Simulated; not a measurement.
# SnGdSb2, PBE: a self-consistent calculation at fixed positions

Program: an electronic-structure code (development build), plane waves with its own PAW datasets. The cell is a known structure type with other elements put in, then strained and with its atoms displaced. It was generated, and needn't be a real material.

## Input

Lengths are in Å, energies in eV and positions fractional. Keys for the starting density, mixing and convergence are left out.

```yaml
crystal:
  lattice:
    - [-0.057565, 3.768009, 3.810278]
    - [3.745945, -0.032633, 3.785345]
    - [3.745987, 3.743118, -0.032674]
  atoms:
    - { symbol: Sn, position: [0.528618, 0.495868, 0.44829] }
    - { symbol: Gd, position: [0.98329, 0.00128, 0.013806] }
    - { symbol: Sb, position: [0.248952, 0.240652, 0.202887] }
    - { symbol: Sb, position: [0.704391, 0.784332, 0.78869] }
kpoints:
  mp_grid: { grid: [4, 4, 4], shift: [0.5, 0.0, 0.5] }
magnetization:
  spin_polarized: false
scf:
  occupations: { method: fermi_dirac }
  lower_state_search: "off"
hamiltonian:
  pseudopotentials: { kind: paw }
  xc: pbe
basis:
  ecutwfc: 420
```

## Result

- Free energy: -28319.6071 eV per cell, -7079.9018 eV per atom (its zero depends on the PAW datasets)
- Energy extrapolated to zero smearing: -28319.1703 eV per cell
- Valence electrons: 62
- k-points at the start of the run: 32
- Spin: not polarised

Electrons near each atom are the smooth valence density's integral over a sphere (radii in Å: Sn 1.40, Gd 1.40, Sb 1.40). The spheres may overlap, only waves up to 11 Å⁻¹ are summed, and the values aren't ionic charges.

| Atom | Electrons |
|---|---|
| Sn 1 | 12.16 |
| Gd 2 | 15.88 |
| Sb 3 | 13.13 |
| Sb 4 | 13.15 |

Long-wave Fourier components of the smooth valence density, as its integral over the cell times exp(-iG·r), in electrons:

| h k l | d, Å | Re | Im |
|---|---|---|---|
| 1 0 0 | 4.414 | -0.05 | 2.82 |
| 0 1 0 | 4.376 | 6.13 | -0.60 |
| 0 0 1 | 4.375 | 9.60 | -4.36 |
| 1 1 1 | 4.325 | -2.82 | -2.22 |
| 1 1 0 | 3.814 | 0.94 | -1.71 |
| 0 1 1 | 3.774 | 2.14 | 3.12 |
| 1 0 1 | 3.772 | 1.44 | -1.99 |
| 1 0 -1 | 2.703 | 30.6 | 0.06 |
| 1 -1 0 | 2.688 | 31.8 | 3.04 |
| 0 1 -1 | 2.685 | 32.5 | -3.06 |
| 2 1 1 | 2.679 | 32.0 | 4.80 |
| 1 2 1 | 2.663 | 31.2 | 1.66 |
| 1 1 2 | 2.648 | 29.2 | 4.34 |
| 2 1 0 | 2.307 | 3.88 | 4.09 |

This state isn't known to be the ground state.
